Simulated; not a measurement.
# Ir2Ga4, LDA: a self-consistent calculation at fixed positions

Program: an electronic-structure code (development build), plane waves with its own PAW datasets. The cell is a known structure type with other elements put in, at an estimated volume. It was generated, and needn't be a real material.

## Input

Lengths are in Å, energies in eV and positions fractional. Keys for the starting density, mixing and convergence are left out.

```yaml
crystal:
  lattice:
    - [5.25433907, 0.0, 0.0]
    - [0.0, 5.31832006, 0.0]
    - [0.0, 0.0, 3.67483785]
  atoms:
    - { symbol: Ir, position: [0.0, 0.0, 0.0] }
    - { symbol: Ir, position: [0.5, 0.5, 0.5] }
    - { symbol: Ga, position: [0.267, 0.35, 0.0] }
    - { symbol: Ga, position: [0.733, 0.65, 0.0] }
    - { symbol: Ga, position: [0.767, 0.15, 0.5] }
    - { symbol: Ga, position: [0.233, 0.85, 0.5] }
kpoints:
  mp_grid: { grid: [4, 4, 5], shift: [0.5, 0.0, 0.0] }
magnetization:
  spin_polarized: false
scf:
  occupations: { method: fermi_dirac }
  lower_state_search: "off"
hamiltonian:
  pseudopotentials: { kind: paw }
  xc: lda
basis:
  ecutwfc: 420
```

## Result

- Free energy: -38154.3402 eV per cell, -6359.0567 eV per atom (its zero depends on the PAW datasets)
- Energy extrapolated to zero smearing: -38154.2987 eV per cell
- Valence electrons: 86
- k-points at the start of the run: 18
- Spin: not polarised

Electrons near each atom are the smooth valence density's integral over a sphere (radii in Å: Ir 1.40, Ga 1.40). The spheres may overlap, only waves up to 11 Å⁻¹ are summed, and the values aren't ionic charges.

| Atom | Electrons |
|---|---|
| Ir 1 | 16.52 |
| Ir 2 | 16.52 |
| Ga 3 | 12.55 |
| Ga 4 | 12.55 |
| Ga 5 | 12.55 |
| Ga 6 | 12.55 |

Long-wave Fourier components of the smooth valence density, as its integral over the cell times exp(-iG·r), in electrons:

| h k l | d, Å | Re | Im |
|---|---|---|---|
| 1 1 0 | 3.738 | 26.6 | 0.00 |
| 1 -1 0 | 3.738 | 26.6 | 0.00 |
| 0 1 1 | 3.023 | -1.14 | 0.00 |
| 0 1 -1 | 3.023 | -1.14 | 0.00 |
| 1 0 1 | 3.011 | 16.2 | 0.00 |
| 1 0 -1 | 3.011 | 16.2 | 0.00 |
| 0 2 0 | 2.659 | 6.93 | 0.00 |
| 2 0 0 | 2.627 | -15.7 | 0.00 |
| 1 1 1 | 2.620 | -26.9 | 0.00 |
| 1 1 -1 | 2.620 | -26.9 | 0.00 |
| 1 -1 1 | 2.620 | 26.9 | 0.00 |
| 1 -1 -1 | 2.620 | 26.9 | 0.00 |
| 1 2 0 | 2.373 | 29.7 | 0.00 |
| 1 -2 0 | 2.373 | -29.7 | 0.00 |

This state isn't known to be the ground state.
